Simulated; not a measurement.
# Nd4Pb2Cu10, PBE: a self-consistent calculation at fixed positions

Program: an electronic-structure code (development build), plane waves with its own PAW datasets. The cell is a known structure type with other elements put in, then strained and with its atoms displaced. It was generated, and needn't be a real material.

## Input

Lengths are in Å, energies in eV and positions fractional. Keys for the starting density, mixing and convergence are left out.

```yaml
crystal:
  lattice:
    - [4.453879, -0.002528, 0.013824]
    - [2.231651, -8.254721, -0.034004]
    - [-0.028269, -0.044892, -8.993185]
  atoms:
    - { symbol: Nd, position: [0.805434, 0.411338, 0.753089] }
    - { symbol: Nd, position: [0.215856, 0.582843, 0.259314] }
    - { symbol: Nd, position: [0.004113, 0.000259, 0.997762] }
    - { symbol: Nd, position: [0.994649, 0.991969, 0.503851] }
    - { symbol: Pb, position: [0.447993, 0.110839, 0.742482] }
    - { symbol: Pb, position: [0.55714, 0.892314, 0.248734] }
    - { symbol: Cu, position: [0.18087, 0.633404, 0.890481] }
    - { symbol: Cu, position: [0.798625, 0.379338, 0.394375] }
    - { symbol: Cu, position: [0.816764, 0.370034, 0.102705] }
    - { symbol: Cu, position: [0.186326, 0.628068, 0.612277] }
    - { symbol: Cu, position: [0.357435, 0.313043, 0.981343] }
    - { symbol: Cu, position: [0.657014, 0.682992, 0.487985] }
    - { symbol: Cu, position: [0.64707, 0.687731, 0.019741] }
    - { symbol: Cu, position: [0.356161, 0.317134, 0.512732] }
    - { symbol: Cu, position: [0.592743, 0.781864, 0.747148] }
    - { symbol: Cu, position: [0.406899, 0.213248, 0.252535] }
kpoints:
  mp_grid: { grid: [4, 2, 2], shift: [0.0, 0.5, 0.0] }
magnetization:
  spin_polarized: false
scf:
  occupations: { method: fermi_dirac }
  lower_state_search: "off"
hamiltonian:
  pseudopotentials: { kind: paw }
  xc: pbe
basis:
  ecutwfc: 420
```

## Result

- Free energy: -119384.3722 eV per cell, -7461.5233 eV per atom (its zero depends on the PAW datasets)
- Energy extrapolated to zero smearing: -119383.0395 eV per cell
- Valence electrons: 274
- k-points at the start of the run: 8
- Spin: not polarised

Electrons near each atom are the smooth valence density's integral over a sphere (radii in Å: Nd 1.40, Pb 1.40, Cu 1.40). The spheres may overlap, only waves up to 11 Å⁻¹ are summed, and the values aren't ionic charges.

| Atom | Electrons |
|---|---|
| Nd 1 | 11.55 |
| Nd 2 | 11.54 |
| Nd 3 | 11.45 |
| Nd 4 | 11.44 |
| Pb 5 | 12.27 |
| Pb 6 | 12.26 |
| Cu 7 | 18.44 |
| Cu 8 | 18.47 |
| Cu 9 | 18.43 |
| Cu 10 | 18.49 |
| Cu 11 | 18.50 |
| Cu 12 | 18.55 |
| Cu 13 | 18.50 |
| Cu 14 | 18.55 |
| Cu 15 | 18.38 |
| Cu 16 | 18.38 |

Long-wave Fourier components of the smooth valence density, as its integral over the cell times exp(-iG·r), in electrons:

| h k l | d, Å | Re | Im |
|---|---|---|---|
| 0 0 1 | 8.993 | -1.37 | 1.66 |
| 0 1 0 | 8.253 | -48.6 | 1.05 |
| 0 1 1 | 6.111 | -31.9 | -1.24 |
| 0 1 -1 | 6.051 | 35.0 | -0.58 |
| 0 0 2 | 4.496 | 25.9 | -0.22 |
| 1 1 0 | 4.301 | -25.7 | 1.65 |
| 1 0 0 | 4.299 | -37.5 | 1.74 |
| 0 2 0 | 4.127 | -46.8 | 0.38 |
| 0 1 2 | 3.965 | -22.4 | -3.35 |
| 0 1 -2 | 3.932 | -26.5 | 1.34 |
| 1 0 -1 | 3.892 | -12.6 | -3.24 |
| 1 1 -1 | 3.885 | 10.1 | -2.72 |
| 1 1 1 | 3.875 | -9.32 | -2.17 |
| 1 0 1 | 3.865 | 16.2 | 2.09 |

This state isn't known to be the ground state.
